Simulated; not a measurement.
# Ru2LuSi2, a composed functional: a self-consistent calculation at fixed positions

Program: an electronic-structure code (development build), plane waves with its own PAW datasets. The cell is a known structure type with other elements put in, then strained and with its atoms displaced. It was generated, and needn't be a real material.

## Input

Lengths are in Å, energies in eV and positions fractional. Keys for the starting density, mixing and convergence are left out.

```yaml
crystal:
  lattice:
    - [-0.000657, 4.14625, -0.000226]
    - [4.146297, -0.000657, 0.000414]
    - [2.072339, 2.073059, -4.8152]
  atoms:
    - { symbol: Ru, position: [0.759775, 0.267245, 0.518016] }
    - { symbol: Ru, position: [0.220886, 0.720303, 0.52456] }
    - { symbol: Lu, position: [0.985748, 0.065246, 0.0389] }
    - { symbol: Si, position: [0.337949, 0.336288, 0.254939] }
    - { symbol: Si, position: [0.58824, 0.588882, 0.746621] }
kpoints:
  mp_grid: { grid: [5, 5, 4], shift: [0.5, 0.5, 0.0] }
magnetization:
  spin_polarized: false
scf:
  occupations: { method: fermi_dirac, width: 0.0203 }
  lower_state_search: "off"
hamiltonian:
  pseudopotentials: { kind: paw }
  xc: { exchange: r2scan, correlation: pbe }
basis:
  ecutwfc: 500
```

## Result

- Free energy: -27802.7244 eV per cell, -5560.5449 eV per atom (its zero depends on the PAW datasets)
- Energy extrapolated to zero smearing: -27802.7223 eV per cell
- Valence electrons: 65
- k-points at the start of the run: 51
- Spin: not polarised

Electrons near each atom are the smooth valence density's integral over a sphere (radii in Å: Ru 1.40, Lu 1.40, Si 1.40). The spheres may overlap, only waves up to 11 Å⁻¹ are summed, and the values aren't ionic charges.

| Atom | Electrons |
|---|---|
| Ru 1 | 15.57 |
| Ru 2 | 15.51 |
| Lu 3 | 22.86 |
| Si 4 | 3.99 |
| Si 5 | 4.34 |

Long-wave Fourier components of the smooth valence density, as its integral over the cell times exp(-iG·r), in electrons:

| h k l | d, Å | Re | Im |
|---|---|---|---|
| 0 0 1 | 4.815 | -5.63 | -1.60 |
| 0 1 0 | 3.809 | 11.8 | -8.51 |
| 1 0 1 | 3.808 | 14.3 | -3.41 |
| 1 0 0 | 3.808 | 19.6 | 1.29 |
| 0 1 1 | 3.808 | 15.8 | -12.7 |
| 1 -1 0 | 2.932 | -2.09 | 7.72 |
| 1 1 1 | 2.931 | -2.32 | -7.44 |
| 0 1 -1 | 2.539 | 18.8 | -1.84 |
| 1 0 2 | 2.538 | 16.3 | -6.04 |
| 1 0 -1 | 2.538 | 13.1 | 4.80 |
| 0 1 2 | 2.538 | 8.73 | -11.4 |
| 1 -1 1 | 2.505 | 30.6 | 2.08 |
| 1 -1 -1 | 2.504 | 26.9 | 12.8 |
| 1 1 0 | 2.504 | 29.7 | -3.35 |

This state isn't known to be the ground state.
